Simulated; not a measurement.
# Ag2I2, r2SCAN: a self-consistent calculation at fixed positions

Program: an electronic-structure code (development build), plane waves with its own PAW datasets. The cell is a known structure type with other elements put in, at an estimated volume. It was generated, and needn't be a real material.

## Input

Lengths are in Å, energies in eV and positions fractional. Keys for the starting density, mixing and convergence are left out.

```yaml
crystal:
  lattice:
    - [4.693321, 0.0, 0.0]
    - [2.34666, -6.297012, 0.0]
    - [0.0, 0.0, -4.837185]
  atoms:
    - { symbol: Ag, position: [0.3986, 0.2028, 0.75] }
    - { symbol: Ag, position: [0.6014, 0.7972, 0.25] }
    - { symbol: I, position: [0.1443, 0.7114, 0.75] }
    - { symbol: I, position: [0.8557, 0.2886, 0.25] }
kpoints:
  mp_grid: { grid: [4, 3, 4], shift: [0.0, 0.5, 0.5] }
magnetization:
  spin_polarized: false
scf:
  occupations: { method: fermi_dirac, width: 0.0143 }
  lower_state_search: "off"
hamiltonian:
  pseudopotentials: { kind: paw }
  xc: r2scan
basis:
  ecutwfc: 500
```

## Result

- Free energy: -30263.8672 eV per cell, -7565.9668 eV per atom (its zero depends on the PAW datasets)
- Energy extrapolated to zero smearing: -30263.8672 eV per cell
- Valence electrons: 72
- k-points at the start of the run: 14
- Spin: not polarised

Electrons near each atom are the smooth valence density's integral over a sphere (radii in Å: Ag 1.40, I 1.40). The spheres may overlap, only waves up to 11 Å⁻¹ are summed, and the values aren't ionic charges.

| Atom | Electrons |
|---|---|
| Ag 1 | 17.72 |
| Ag 2 | 17.72 |
| I 3 | 15.02 |
| I 4 | 15.02 |

Long-wave Fourier components of the smooth valence density, as the integral over the cell of the density times exp(-iG·r), in electrons:

| h k l | d, Å | Re | Im |
|---|---|---|---|
| 0 1 0 | 6.297 | 2.78 | 0.00 |
| 1 0 0 | 4.398 | -8.66 | 0.00 |
| 1 1 0 | 4.398 | -8.66 | 0.00 |
| 0 1 1 | 3.836 | 4.36 | 0.00 |
| 0 1 -1 | 3.836 | -4.36 | 0.00 |
| 1 0 1 | 3.254 | 32.9 | 0.00 |
| 1 0 -1 | 3.254 | -32.9 | 0.00 |
| 1 1 1 | 3.254 | -32.9 | 0.00 |
| 1 1 -1 | 3.254 | 32.9 | 0.00 |
| 0 2 0 | 3.148 | -40.3 | 0.00 |
| 1 2 0 | 3.129 | -10.3 | 0.00 |
| 1 -1 0 | 3.129 | -10.3 | 0.00 |
| 0 2 1 | 2.639 | 21.1 | 0.00 |
| 0 2 -1 | 2.639 | -21.1 | 0.00 |

This state isn't known to be the ground state.
